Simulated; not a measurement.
# Pb3Y, a composed functional: a self-consistent calculation at fixed positions

Program: an electronic-structure code (development build), plane waves with its own PAW datasets. The cell is a crystal's, with a point defect. It was generated, and needn't be a real material.

## Input

Lengths are in Å, energies in eV and positions fractional. Keys for the starting density, mixing and convergence are left out.

```yaml
crystal:
  lattice:
    - [4.667512, 0.033686, 0.031554]
    - [0.033686, 4.675435, -0.028174]
    - [0.031554, -0.028174, 4.634733]
  atoms:
    - { symbol: Pb, position: [0.985823, 0.97279, 0.989682] }
    - { symbol: "Y", position: [0.008447, 0.489433, 0.483326] }
    - { symbol: Pb, position: [0.477594, 0.96476, 0.521571] }
    - { symbol: Pb, position: [0.521482, 0.510387, 0.972482] }
kpoints:
  mp_grid: { grid: [2, 2, 2], shift: [0, 0, 0] }
magnetization:
  spin_polarized: false
scf:
  occupations: { method: fermi_dirac, width: 0.0114 }
hamiltonian:
  pseudopotentials: { kind: paw }
  xc: { preset: r2scan0, exx: 0.062 }
basis:
  ecutwfc: 500
```

## Result

The hybrid ran on the mesh above. Its free energy and density were then corrected to a 4×4×4 mesh, by adding the change that an r2SCAN run showed between the two meshes.

- Free energy: -39621.1291 eV per cell, -9905.2823 eV per atom (its zero depends on the PAW datasets)
- Valence electrons: 53
- k-points at the start of the run: 8
- Spin: not polarised

Electrons near each atom are the smooth valence density's integral over a sphere (radii in Å: Pb 1.40, Y 1.40). The spheres may overlap, only waves up to 11 Å⁻¹ are summed, and the values aren't ionic charges.

| Atom | Electrons |
|---|---|
| Pb 1 | 12.18 |
| Y 2 | 8.86 |
| Pb 3 | 12.19 |
| Pb 4 | 12.20 |

Long-wave Fourier components of the smooth valence density, as its integral over the cell times exp(-iG·r), in electrons:

| h k l | d, Å | Re | Im |
|---|---|---|---|
| 0 1 0 | 4.675 | 2.46 | 4.28 |
| 1 0 0 | 4.667 | -2.69 | 0.46 |
| 0 0 1 | 4.634 | 2.81 | 3.09 |
| 1 1 0 | 3.327 | 2.69 | -2.50 |
| 0 1 -1 | 3.312 | -1.89 | -0.31 |
| 1 0 1 | 3.311 | 2.47 | 0.71 |
| 1 -1 0 | 3.279 | 2.57 | 0.08 |
| 0 1 1 | 3.271 | -2.79 | 1.26 |
| 1 0 -1 | 3.266 | 2.69 | 5.78 |
| 1 1 1 | 2.704 | 24.0 | 3.96 |
| 1 1 -1 | 2.701 | 23.1 | 1.63 |
| 1 -1 1 | 2.700 | 24.4 | -0.91 |
| 1 -1 -1 | 2.654 | 23.6 | -3.14 |
| 0 2 0 | 2.337 | 19.2 | 3.90 |

This state isn't known to be the ground state.
